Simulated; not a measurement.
# Se2N8H4, a composed functional: a self-consistent calculation at fixed positions

Program: an electronic-structure code (development build), plane waves with its own PAW datasets. The cell is a known structure type with other elements put in, at an estimated volume. It was generated, and needn't be a real material.

## Input

Lengths are in Å, energies in eV and positions fractional. Keys for the starting density, mixing and convergence are left out.

```yaml
crystal:
  lattice:
    - [0.0, 4.919959, 0.0]
    - [4.285582, -2.45998, 0.0]
    - [-1.013589, 2.45998, -8.353432]
  atoms:
    - { symbol: Se, position: [0.0745, 0.75, 0.75] }
    - { symbol: Se, position: [0.9255, 0.25, 0.25] }
    - { symbol: "N", position: [0.75852, 0.50352, 0.82208] }
    - { symbol: "N", position: [0.07708, 0.99648, 0.67792] }
    - { symbol: "N", position: [0.24148, 0.49648, 0.17792] }
    - { symbol: "N", position: [0.92292, 0.00352, 0.32208] }
    - { symbol: "N", position: [0.2825, 0.9076, 0.8892] }
    - { symbol: "N", position: [0.2641, 0.5924, 0.6108] }
    - { symbol: "N", position: [0.7175, 0.0924, 0.1108] }
    - { symbol: "N", position: [0.7359, 0.4076, 0.3892] }
    - { symbol: H, position: [0.478419, 0.114689, 0.863773] }
    - { symbol: H, position: [0.227503, 0.385311, 0.636227] }
    - { symbol: H, position: [0.521581, 0.885311, 0.136227] }
    - { symbol: H, position: [0.772497, 0.614689, 0.363773] }
kpoints:
  mp_grid: { grid: [4, 4, 2], shift: [0.5, 0.0, 0.5] }
magnetization:
  spin_polarized: false
scf:
  occupations: { method: fermi_dirac }
  lower_state_search: "off"
hamiltonian:
  pseudopotentials: { kind: paw }
  xc: { exchange: r2scan, correlation: pbe }
basis:
  ecutwfc: 500
```

## Result

- Free energy: -14064.6639 eV per cell, -1004.6189 eV per atom (its zero depends on the PAW datasets)
- Energy extrapolated to zero smearing: -14064.4807 eV per cell
- Valence electrons: 76
- k-points at the start of the run: 16
- Spin: not polarised

Electrons near each atom are the smooth valence density's integral over a sphere (radii in Å: Se 1.40, N 1.02, H 0.66). The spheres may overlap, only waves up to 11 Å⁻¹ are summed, and the values aren't ionic charges.

| Atom | Electrons |
|---|---|
| Se 1 | 19.44 |
| Se 2 | 19.44 |
| N 3 | 5.20 |
| N 4 | 5.20 |
| N 5 | 5.20 |
| N 6 | 5.20 |
| N 7 | 5.22 |
| N 8 | 5.22 |
| N 9 | 5.22 |
| N 10 | 5.22 |
| H 11 | 0.95 |
| H 12 | 0.95 |
| H 13 | 0.95 |
| H 14 | 0.95 |

Long-wave Fourier components of the smooth valence density, as its integral over the cell times exp(-iG·r), in electrons:

| h k l | d, Å | Re | Im |
|---|---|---|---|
| 1 -1 1 | 4.188 | 26.4 | 0.00 |
| 1 0 0 | 4.188 | 26.4 | 0.00 |
| 0 0 2 | 4.177 | -32.4 | 0.00 |
| 1 0 1 | 4.069 | 14.0 | 0.00 |
| 1 -1 0 | 4.069 | -14.0 | 0.00 |
| 0 1 -1 | 3.990 | 33.6 | 0.00 |
| 0 1 1 | 3.619 | -23.6 | 0.00 |
| 1 0 -1 | 3.486 | -21.6 | 0.00 |
| 1 -1 2 | 3.486 | 21.6 | 0.00 |
| 1 0 2 | 3.289 | -33.9 | 0.00 |
| 1 -1 -1 | 3.289 | -33.9 | 0.00 |
| 1 0 -2 | 2.709 | -13.7 | 0.00 |
| 1 -1 3 | 2.709 | -13.7 | 0.00 |
| 1 0 3 | 2.555 | 8.72 | 0.00 |

This state isn't known to be the ground state.
